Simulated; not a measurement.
# As16Pr8Ag8, RPBE: a self-consistent calculation at fixed positions

Program: an electronic-structure code (development build), plane waves with its own PAW datasets. The cell is a slab in vacuum. It was generated, and needn't be a real material.

## Input

Lengths are in Å, energies in eV and positions fractional. Keys for the starting density, mixing and convergence are left out.

```yaml
crystal:
  lattice:
    - [3.916513, 0.0, 0.0]
    - [-0.003509, 3.971135, 0.0]
    - [0.0, 0.0, 52.011377]
  atoms:
    - { symbol: As, position: [0.225651, 0.212876, 0.117343] }
    - { symbol: As, position: [0.157629, 0.221578, 0.512215] }
    - { symbol: As, position: [0.685324, 0.721997, 0.313108] }
    - { symbol: As, position: [0.643348, 0.728037, 0.708173] }
    - { symbol: As, position: [0.19001, 0.305727, 0.31472] }
    - { symbol: As, position: [0.135758, 0.326467, 0.71029] }
    - { symbol: As, position: [0.739414, 0.808725, 0.115852] }
    - { symbol: As, position: [0.664569, 0.82542, 0.511463] }
    - { symbol: Pr, position: [0.215925, 0.734862, 0.163495] }
    - { symbol: Pr, position: [0.165416, 0.74491, 0.556021] }
    - { symbol: Pr, position: [0.693879, 0.22449, 0.267878] }
    - { symbol: Pr, position: [0.64829, 0.254465, 0.662177] }
    - { symbol: Pr, position: [0.189031, 0.780726, 0.359054] }
    - { symbol: Pr, position: [0.121622, 0.836263, 0.75421] }
    - { symbol: Pr, position: [0.732554, 0.288576, 0.07158] }
    - { symbol: Pr, position: [0.675871, 0.302119, 0.466438] }
    - { symbol: Ag, position: [0.215245, 0.229342, 0.214675] }
    - { symbol: Ag, position: [0.13394, 0.261049, 0.611352] }
    - { symbol: Ag, position: [0.710115, 0.719836, 0.214305] }
    - { symbol: Ag, position: [0.645865, 0.77006, 0.60964] }
    - { symbol: Ag, position: [0.246906, 0.289435, 0.017887] }
    - { symbol: Ag, position: [0.162034, 0.313071, 0.41298] }
    - { symbol: Ag, position: [0.740868, 0.780905, 0.017029] }
    - { symbol: Ag, position: [0.668598, 0.796549, 0.412037] }
    - { symbol: As, position: [0.222068, 0.744745, 0.251714] }
    - { symbol: As, position: [0.152838, 0.765016, 0.645478] }
    - { symbol: As, position: [0.703986, 0.239768, 0.179846] }
    - { symbol: As, position: [0.655366, 0.252482, 0.57454] }
    - { symbol: As, position: [0.239524, 0.789829, 0.052166] }
    - { symbol: As, position: [0.175711, 0.788327, 0.448155] }
    - { symbol: As, position: [0.688216, 0.296338, 0.377034] }
    - { symbol: As, position: [0.619399, 0.319017, 0.771985] }
kpoints:
  mp_grid: { grid: [5, 5, 1], shift: [0.5, 0.0, 0.0] }
magnetization:
  spin_polarized: false
scf:
  occupations: { method: fermi_dirac, width: 0.0789 }
  lower_state_search: "off"
hamiltonian:
  pseudopotentials: { kind: paw }
  xc: rpbe
basis:
  ecutwfc: 420
```

## Result

- Free energy: -194152.3234 eV per cell, -6067.2601 eV per atom (its zero depends on the PAW datasets)
- Energy extrapolated to zero smearing: -194151.1931 eV per cell
- Valence electrons: 496
- k-points at the start of the run: 13
- Spin: not polarised

Electrons near each atom are the smooth valence density's integral over a sphere (radii in Å: As 1.40, Pr 1.40, Ag 1.40). The spheres may overlap, only waves up to 11 Å⁻¹ are summed, and the values aren't ionic charges.

| Atom | Electrons |
|---|---|
| As 1 | 14.11 |
| As 2 | 14.16 |
| As 3 | 14.10 |
| As 4 | 14.09 |
| As 5 | 14.10 |
| As 6 | 14.10 |
| As 7 | 14.11 |
| As 8 | 14.15 |
| Pr 9 | 10.51 |
| Pr 10 | 10.51 |
| Pr 11 | 10.52 |
| Pr 12 | 10.50 |
| Pr 13 | 10.51 |
| Pr 14 | 10.46 |
| Pr 15 | 10.49 |
| Pr 16 | 10.50 |
| Ag 17 | 18.26 |
| Ag 18 | 18.27 |
| Ag 19 | 18.26 |
| Ag 20 | 18.26 |
| Ag 21 | 18.10 |
| Ag 22 | 18.26 |
| Ag 23 | 18.10 |
| Ag 24 | 18.25 |
| As 25 | 14.25 |
| As 26 | 14.29 |
| As 27 | 14.31 |
| As 28 | 14.25 |
| As 29 | 14.25 |
| As 30 | 14.26 |
| As 31 | 14.27 |
| As 32 | 14.03 |

Long-wave Fourier components of the smooth valence density, as its integral over the cell times exp(-iG·r), in electrons:

| h k l | d, Å | Re | Im |
|---|---|---|---|
| 0 0 1 | 52.011 | -89.8 | -82.1 |
| 0 0 2 | 26.006 | -7.06 | -93.7 |
| 0 0 3 | 17.337 | 37.5 | -40.7 |
| 0 0 4 | 13.003 | 19.2 | 4.56 |
| 0 0 5 | 10.402 | 57.4 | -28.5 |
| 0 0 6 | 8.669 | -27.7 | -31.5 |
| 0 0 7 | 7.430 | 5.41 | -42.1 |
| 0 0 8 | 6.501 | 27.0 | -15.5 |
| 0 0 9 | 5.779 | 8.60 | 12.4 |
| 0 0 10 | 5.201 | 55.4 | -72.0 |
| 0 0 11 | 4.728 | -40.8 | -16.9 |
| 0 0 12 | 4.334 | -15.4 | -38.6 |
| 0 0 13 | 4.001 | 6.22 | -25.2 |
| 0 1 0 | 3.971 | -1.19 | 0.82 |

This state isn't known to be the ground state.
